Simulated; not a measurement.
# Ti2Pd6, LDA: a self-consistent calculation at fixed positions

Program: an electronic-structure code (development build), plane waves with its own PAW datasets. The cell is strained, with displaced atoms. It was generated, and needn't be a real material.

## Input

Lengths are in Å, energies in eV and positions fractional. Keys for the starting density, mixing and convergence are left out.

```yaml
crystal:
  lattice:
    - [7.779312, 0.002698, 0.070037]
    - [0.001349, 3.932845, 0.028878]
    - [0.035019, 0.028878, 3.886861]
  atoms:
    - { symbol: Ti, position: [0.987515, 0.038083, 0.048789] }
    - { symbol: Ti, position: [0.501341, 0.994156, 0.010264] }
    - { symbol: Pd, position: [0.000323, 0.542396, 0.542017] }
    - { symbol: Pd, position: [0.506446, 0.474904, 0.449027] }
    - { symbol: Pd, position: [0.283977, 0.014997, 0.453356] }
    - { symbol: Pd, position: [0.750484, 0.009104, 0.577593] }
    - { symbol: Pd, position: [0.260827, 0.499536, 0.000287] }
    - { symbol: Pd, position: [0.739369, 0.542084, 0.001256] }
kpoints:
  mp_grid: { grid: [3, 5, 5], shift: [0.0, 0.5, 0.0] }
magnetization:
  spin_polarized: false
scf:
  occupations: { method: gaussian, width: 0.0521 }
  lower_state_search: "off"
hamiltonian:
  pseudopotentials: { kind: paw }
  xc: lda
basis:
  ecutwfc: 420
```

## Result

- Free energy: -45972.1259 eV per cell, -5746.5157 eV per atom (its zero depends on the PAW datasets)
- Energy extrapolated to zero smearing: -45972.1222 eV per cell
- Valence electrons: 132
- k-points at the start of the run: 38
- Spin: not polarised

Electrons near each atom are the smooth valence density's integral over a sphere (radii in Å: Ti 1.40, Pd 1.40). The spheres may overlap, only waves up to 11 Å⁻¹ are summed, and the values aren't ionic charges.

| Atom | Electrons |
|---|---|
| Ti 1 | 10.83 |
| Ti 2 | 11.19 |
| Pd 3 | 17.38 |
| Pd 4 | 17.64 |
| Pd 5 | 17.54 |
| Pd 6 | 17.58 |
| Pd 7 | 17.46 |
| Pd 8 | 17.61 |

Long-wave Fourier components of the smooth valence density, as its integral over the cell times exp(-iG·r), in electrons:

| h k l | d, Å | Re | Im |
|---|---|---|---|
| 1 0 0 | 7.778 | -5.79 | 1.97 |
| 0 1 0 | 3.933 | -9.51 | 1.22 |
| 2 0 0 | 3.889 | -8.92 | 5.88 |
| 0 0 1 | 3.886 | -7.30 | -1.59 |
| 1 1 0 | 3.510 | -4.63 | 4.28 |
| 1 -1 0 | 3.509 | 2.66 | -2.31 |
| 1 0 1 | 3.502 | -9.10 | 7.29 |
| 1 0 -1 | 3.452 | 9.43 | -5.49 |
| 0 1 1 | 2.785 | -9.73 | 2.22 |
| 2 0 1 | 2.774 | -8.81 | -7.76 |
| 2 1 0 | 2.766 | -6.47 | 4.91 |
| 2 -1 0 | 2.765 | -8.35 | 7.73 |
| 0 1 -1 | 2.744 | -6.17 | 1.63 |
| 2 0 -1 | 2.724 | -11.2 | 2.58 |

This state isn't known to be the ground state.
